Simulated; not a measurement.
# HoCo2Ge2, r2SCAN +U: a self-consistent calculation at fixed positions

Program: an electronic-structure code (development build), plane waves with its own PAW datasets. The cell is a known structure type with other elements put in, at an estimated volume. It was generated, and needn't be a real material.

## Input

Lengths are in Å, energies in eV and positions fractional. Keys for the starting density, mixing and convergence are left out.

```yaml
crystal:
  lattice:
    - [0.0, 4.13735438, 0.0]
    - [4.13735438, 0.0, 0.0]
    - [2.06867668, 2.06867668, -4.95919852]
  atoms:
    - { symbol: Ho, position: [0.0, 0.0, 0.0], spin: 4.0 }
    - { symbol: Co, position: [0.75, 0.25, 0.5], spin: -3.0 }
    - { symbol: Co, position: [0.25, 0.75, 0.5], spin: 3.0 }
    - { symbol: Ge, position: [0.383, 0.383, 0.234] }
    - { symbol: Ge, position: [0.617, 0.617, 0.766] }
kpoints:
  mp_grid: { grid: [5, 5, 4], shift: [0.0, 0.0, 0.5] }
magnetization:
  spin_polarized: true
scf:
  occupations: { method: fermi_dirac }
hamiltonian:
  pseudopotentials: { kind: paw }
  xc: r2scan
  hubbard:
    projectors: all-electron-ortho-atomic
    sites:
      - { species: Co, l: d, u_eff: 3.2 }
      - { species: Ho, l: f, u_eff: 2.72 }
basis:
  ecutwfc: 500
```

## Result

- Free energy: -30200.4415 eV per cell, -6040.0883 eV per atom (its zero depends on the PAW datasets)
- Energy extrapolated to zero smearing: -30200.4237 eV per cell
- Valence electrons: 83
- k-points at the start of the run: 50 (the crystal's symmetry wasn't imposed)
- Spin: collinear
- Total spin moment of the cell: about 4.0 μB

Electrons near each atom are the smooth valence density's integral over a sphere (radii in Å: Ho 1.40, Co 1.39, Ge 1.40). The spheres may overlap, only waves up to 11 Å⁻¹ are summed, and the values aren't ionic charges. The spin moments are the program's own, from other spheres that don't overlap.

| Atom | Electrons | Spin moment, μB |
|---|---|---|
| Ho 1 | 18.83 | 4.05 |
| Co 2 | 16.62 | -1.89 |
| Co 3 | 16.62 | 1.86 |
| Ge 4 | 13.36 | -0.01 |
| Ge 5 | 13.36 | -0.01 |

Long-wave Fourier components of the smooth valence density, as its integral over the cell times exp(-iG·r), in electrons:

| h k l | d, Å | Re | Im |
|---|---|---|---|
| 0 0 1 | 4.959 | -10.4 | 0.00 |
| 0 1 0 | 3.818 | -0.80 | 0.00 |
| 1 0 0 | 3.818 | -0.80 | 0.00 |
| 0 1 1 | 3.818 | -0.80 | 0.00 |
| 1 0 1 | 3.818 | -0.80 | 0.00 |
| 1 -1 0 | 2.926 | 7.34 | 0.00 |
| 1 1 1 | 2.926 | 7.34 | 0.00 |
| 0 1 -1 | 2.583 | 22.4 | 0.00 |
| 1 0 -1 | 2.583 | 22.4 | 0.00 |
| 0 1 2 | 2.583 | 22.4 | 0.00 |
| 1 0 2 | 2.583 | 22.4 | 0.00 |
| 1 1 0 | 2.520 | 36.2 | 0.00 |
| 1 -1 1 | 2.520 | 36.2 | 0.00 |
| 1 -1 -1 | 2.520 | 36.2 | 0.00 |

This state isn't known to be the ground state. An open f shell has many self-consistent states, and a run often ends in a higher one.
